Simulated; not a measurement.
# I8Zr4, a composed functional: a self-consistent calculation at fixed positions

Program: an electronic-structure code (development build), plane waves with its own PAW datasets. The cell is a crystal's, with a point defect. It was generated, and needn't be a real material.

## Input

Lengths are in Å, energies in eV and positions fractional. Keys for the starting density, mixing and convergence are left out.

```yaml
crystal:
  lattice:
    - [6.713055, 0.007906, 0.017641]
    - [0.004336, 3.692776, -0.006504]
    - [-1.411405, -0.027548, 14.603559]
  atoms:
    - { symbol: I, position: [0.046158, 0.314001, 0.88804] }
    - { symbol: I, position: [0.934367, 0.769337, 0.110013] }
    - { symbol: I, position: [0.438867, 0.229907, 0.12546] }
    - { symbol: I, position: [0.569789, 0.74871, 0.847099] }
    - { symbol: Zr, position: [0.687354, 0.256006, 0.003926] }
    - { symbol: Zr, position: [0.311543, 0.786504, 0.000728] }
    - { symbol: I, position: [0.190461, 0.232052, 0.507709] }
    - { symbol: Zr, position: [0.807145, 0.752783, 0.489718] }
    - { symbol: I, position: [0.565941, 0.280961, 0.604348] }
    - { symbol: I, position: [0.392595, 0.6979, 0.394512] }
    - { symbol: I, position: [0.907766, 0.18035, 0.344545] }
    - { symbol: Zr, position: [0.138183, 0.719745, 0.659181] }
kpoints:
  mp_grid: { grid: [3, 5, 2], shift: [0.5, 0.0, 0.0] }
magnetization:
  spin_polarized: false
scf:
  occupations: { method: fermi_dirac }
  lower_state_search: "off"
hamiltonian:
  pseudopotentials: { kind: paw }
  xc: { exchange: r2scan, correlation: pbe }
basis:
  ecutwfc: 500
```

## Result

- Free energy: -77001.5638 eV per cell, -6416.7970 eV per atom (its zero depends on the PAW datasets)
- Energy extrapolated to zero smearing: -77001.4652 eV per cell
- Valence electrons: 184
- k-points at the start of the run: 16
- Spin: not polarised

Electrons near each atom are the smooth valence density's integral over a sphere (radii in Å: I 1.40, Zr 1.40). The spheres may overlap, only waves up to 11 Å⁻¹ are summed, and the values aren't ionic charges.

| Atom | Electrons |
|---|---|
| I 1 | 15.20 |
| I 2 | 15.23 |
| I 3 | 15.41 |
| I 4 | 15.18 |
| Zr 5 | 10.21 |
| Zr 6 | 10.22 |
| I 7 | 15.33 |
| Zr 8 | 9.90 |
| I 9 | 15.20 |
| I 10 | 15.26 |
| I 11 | 15.22 |
| Zr 12 | 9.88 |

Long-wave Fourier components of the smooth valence density, as the integral over the cell of the density times exp(-iG·r), in electrons:

| h k l | d, Å | Re | Im |
|---|---|---|---|
| 0 0 1 | 14.607 | -0.10 | -2.47 |
| 0 0 2 | 7.304 | 44.0 | 3.34 |
| 1 0 0 | 6.684 | -4.63 | -4.80 |
| 1 0 -1 | 6.305 | -5.70 | 14.2 |
| 1 0 1 | 5.873 | -0.56 | 1.00 |
| 1 0 -2 | 5.178 | 0.34 | -15.7 |
| 0 0 3 | 4.869 | -7.76 | -8.05 |
| 1 0 2 | 4.716 | -4.87 | 1.80 |
| 1 0 -3 | 4.123 | 4.07 | -1.62 |
| 1 0 3 | 3.771 | -1.97 | 4.61 |
| 0 1 0 | 3.693 | -1.35 | -7.79 |
| 0 0 4 | 3.652 | -43.8 | -12.7 |
| 0 1 -1 | 3.583 | 4.45 | 15.1 |
| 0 1 1 | 3.577 | -2.02 | -3.17 |

This state isn't known to be the ground state.
